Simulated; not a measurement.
# Ba2Ti2O6, PBE +U: a self-consistent calculation at fixed positions

Program: an electronic-structure code (development build), plane waves with its own PAW datasets. The cell matches entry 9015236 of the Crystallography Open Database, at 0.988 times its volume per atom.

## Input

Lengths are in Å, energies in eV and positions fractional. Keys for the starting density, mixing and convergence are left out.

```yaml
crystal:
  lattice:
    - [3.99858095, 3.98763541, 0.0]
    - [3.9767297, -3.98763541, 0.0]
    - [0.01092563, 0.01089575, 3.98762545]
  atoms:
    - { symbol: Ba, position: [0.0, 0.0, 0.0] }
    - { symbol: Ba, position: [0.5, 0.5, 0.0] }
    - { symbol: Ti, position: [0.4853, 0.0, 0.4853] }
    - { symbol: Ti, position: [0.9853, 0.5, 0.4853] }
    - { symbol: O, position: [0.0088, 0.5, 0.0185] }
    - { symbol: O, position: [0.5088, 0.0, 0.0185] }
    - { symbol: O, position: [0.26365, 0.75485, 0.5088] }
    - { symbol: O, position: [0.76365, 0.25485, 0.5088] }
    - { symbol: O, position: [0.26365, 0.24515, 0.5088] }
    - { symbol: O, position: [0.76365, 0.74515, 0.5088] }
kpoints:
  mp_grid: { grid: [3, 3, 5], shift: [0.0, 0.5, 0.5] }
magnetization:
  spin_polarized: true
scf:
  occupations: { method: fermi_dirac }
hamiltonian:
  pseudopotentials: { kind: paw }
  xc: pbe
  hubbard:
    projectors: all-electron-ortho-atomic
    sites:
      - { species: Ti, l: d, u_eff: 4.32 }
      - { species: O, l: p, u_eff: 6.48 }
basis:
  ecutwfc: 420
```

## Result

- Free energy: -20298.1159 eV per cell, -2029.8116 eV per atom (its zero depends on the PAW datasets)
- Energy extrapolated to zero smearing: -20298.1159 eV per cell
- Valence electrons: 80
- k-points at the start of the run: 16
- Spin: collinear, with every site's spin moment under 0.01 μB

Electrons near each atom are the smooth valence density's integral over a sphere (radii in Å: Ba 1.40, Ti 1.40, O 0.95). The spheres may overlap, only waves up to 11 Å⁻¹ are summed, and the values aren't ionic charges.

| Atom | Electrons |
|---|---|
| Ba 1 | 7.43 |
| Ba 2 | 7.43 |
| Ti 3 | 11.75 |
| Ti 4 | 11.75 |
| O 5 | 5.84 |
| O 6 | 5.84 |
| O 7 | 5.84 |
| O 8 | 5.84 |
| O 9 | 5.84 |
| O 10 | 5.84 |

Long-wave Fourier components of the smooth valence density, as its integral over the cell times exp(-iG·r), in electrons:

| h k l | d, Å | Re | Im |
|---|---|---|---|
| 0 0 1 | 3.988 | -16.8 | -1.64 |
| 1 -1 0 | 3.988 | -16.8 | -1.64 |
| 1 1 0 | 3.988 | -16.8 | -1.64 |
| 1 1 1 | 2.824 | 10.6 | 4.58 |
| 1 -1 1 | 2.824 | 10.6 | 4.58 |
| 2 0 0 | 2.824 | 10.6 | 4.58 |
| 1 -1 -1 | 2.816 | 10.5 | 0.00 |
| 1 1 -1 | 2.816 | 10.5 | 0.00 |
| 0 2 0 | 2.816 | 10.5 | 0.00 |
| 2 0 1 | 2.309 | 14.6 | -8.16 |
| 2 0 -1 | 2.300 | 14.6 | -2.73 |
| 0 2 1 | 2.300 | 14.6 | -2.73 |
| 0 2 -1 | 2.300 | 14.6 | 2.73 |
| 0 0 2 | 1.994 | 29.3 | -1.12 |

This state isn't known to be the ground state.
